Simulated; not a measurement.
# Pr2O2Br2, PBEsol: a self-consistent calculation at fixed positions

Program: an electronic-structure code (development build), plane waves with its own PAW datasets. The cell matches entry 2232654 of the Crystallography Open Database, at 1.016 times its volume per atom.

## Input

Lengths are in Å, energies in eV and positions fractional. Keys for the starting density, mixing and convergence are left out.

```yaml
crystal:
  lattice:
    - [4.089062, 0.0, 0.0]
    - [0.0, 4.089062, 0.0]
    - [0.0, 0.0, 7.50722]
  atoms:
    - { symbol: Pr, position: [0.25, 0.25, 0.15763] }
    - { symbol: Pr, position: [0.75, 0.75, 0.84237] }
    - { symbol: O, position: [0.75, 0.25, 0.0] }
    - { symbol: O, position: [0.25, 0.75, 0.0] }
    - { symbol: Br, position: [0.25, 0.25, 0.64087] }
    - { symbol: Br, position: [0.75, 0.75, 0.35913] }
kpoints:
  mp_grid: { grid: [5, 5, 3], shift: [0.0, 0.0, 0.5] }
magnetization:
  spin_polarized: false
scf:
  occupations: { method: fermi_dirac, width: 0.0384 }
  lower_state_search: "off"
hamiltonian:
  pseudopotentials: { kind: paw }
  xc: pbesol
basis:
  ecutwfc: 420
```

## Result

- Free energy: -20288.1905 eV per cell, -3381.3651 eV per atom (its zero depends on the PAW datasets)
- Energy extrapolated to zero smearing: -20288.0550 eV per cell
- Valence electrons: 52
- k-points at the start of the run: 12
- Spin: not polarised

Electrons near each atom are the smooth valence density's integral over a sphere (radii in Å: Pr 1.40, O 0.95, Br 1.40). The spheres may overlap, only waves up to 11 Å⁻¹ are summed, and the values aren't ionic charges.

| Atom | Electrons |
|---|---|
| Pr 1 | 10.43 |
| Pr 2 | 10.43 |
| O 3 | 5.66 |
| O 4 | 5.66 |
| Br 5 | 6.09 |
| Br 6 | 6.09 |

Long-wave Fourier components of the smooth valence density, as its integral over the cell times exp(-iG·r), in electrons:

| h k l | d, Å | Re | Im |
|---|---|---|---|
| 0 0 1 | 7.507 | 16.0 | 0.00 |
| 0 0 2 | 3.754 | 2.80 | 0.00 |
| 0 1 1 | 3.591 | -5.74 | 0.00 |
| 0 1 -1 | 3.591 | 5.74 | 0.00 |
| 1 0 1 | 3.591 | -5.74 | 0.00 |
| 1 0 -1 | 3.591 | 5.74 | 0.00 |
| 1 1 0 | 2.891 | -7.11 | 0.00 |
| 1 -1 0 | 2.891 | 7.11 | 0.00 |
| 0 1 2 | 2.765 | -14.0 | 0.00 |
| 0 1 -2 | 2.765 | 14.0 | 0.00 |
| 1 0 2 | 2.765 | -14.0 | 0.00 |
| 1 0 -2 | 2.765 | 14.0 | 0.00 |
| 1 1 1 | 2.698 | 6.00 | 0.00 |
| 1 1 -1 | 2.698 | 6.00 | 0.00 |

This state isn't known to be the ground state.
